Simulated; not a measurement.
# F6CrRb2, r2SCAN: a self-consistent calculation at fixed positions

Program: an electronic-structure code (development build), plane waves with its own PAW datasets. The cell is a known structure type with other elements put in, at an estimated volume. It was generated, and needn't be a real material.

## Input

Lengths are in Å, energies in eV and positions fractional. Keys for the starting density, mixing and convergence are left out.

```yaml
crystal:
  lattice:
    - [0.0, 4.29715533, 4.29715533]
    - [4.29715533, 0.0, 4.29715533]
    - [4.29715533, 4.29715533, 0.0]
  atoms:
    - { symbol: F, position: [0.798, 0.202, 0.202] }
    - { symbol: F, position: [0.202, 0.798, 0.202] }
    - { symbol: F, position: [0.202, 0.798, 0.798] }
    - { symbol: F, position: [0.798, 0.202, 0.798] }
    - { symbol: F, position: [0.202, 0.202, 0.798] }
    - { symbol: F, position: [0.798, 0.798, 0.202] }
    - { symbol: Cr, position: [0.0, 0.0, 0.0] }
    - { symbol: Rb, position: [0.25, 0.25, 0.25] }
    - { symbol: Rb, position: [0.75, 0.75, 0.75] }
kpoints:
  mp_grid: { grid: [4, 4, 4], shift: [0.0, 0.0, 0.0] }
magnetization:
  spin_polarized: false
scf:
  occupations: { method: gaussian, width: 0.0574 }
  lower_state_search: "off"
hamiltonian:
  pseudopotentials: { kind: paw }
  xc: r2scan
basis:
  ecutwfc: 500
```

## Result

- Free energy: -14804.6466 eV per cell, -1644.9607 eV per atom (its zero depends on the PAW datasets)
- Energy extrapolated to zero smearing: -14804.6116 eV per cell
- Valence electrons: 74
- k-points at the start of the run: 8
- Spin: not polarised

Electrons near each atom are the smooth valence density's integral over a sphere (radii in Å: F 0.96, Cr 1.40, Rb 1.40). The spheres may overlap, only waves up to 11 Å⁻¹ are summed, and the values aren't ionic charges.

| Atom | Electrons |
|---|---|
| F 1 | 6.79 |
| F 2 | 6.79 |
| F 3 | 6.79 |
| F 4 | 6.79 |
| F 5 | 6.79 |
| F 6 | 6.79 |
| Cr 7 | 16.99 |
| Rb 8 | 7.45 |
| Rb 9 | 7.45 |

Long-wave Fourier components of the smooth valence density, as its integral over the cell times exp(-iG·r), in electrons:

| h k l | d, Å | Re | Im |
|---|---|---|---|
| 0 0 1 | 4.962 | 23.0 | 0.00 |
| 0 1 0 | 4.962 | 23.0 | 0.00 |
| 1 0 0 | 4.962 | 23.0 | 0.00 |
| 1 1 1 | 4.962 | 23.0 | 0.00 |
| 0 1 1 | 4.297 | 14.0 | 0.00 |
| 1 0 1 | 4.297 | 14.0 | 0.00 |
| 1 1 0 | 4.297 | 14.0 | 0.00 |
| 0 1 -1 | 3.038 | 10.5 | 0.00 |
| 1 0 -1 | 3.038 | 10.5 | 0.00 |
| 1 1 2 | 3.038 | 10.5 | 0.00 |
| 1 2 1 | 3.038 | 10.5 | 0.00 |
| 1 -1 0 | 3.038 | 10.5 | 0.00 |
| 2 1 1 | 3.038 | 10.5 | 0.00 |
| 0 1 2 | 2.591 | 6.31 | 0.00 |

This state isn't known to be the ground state.
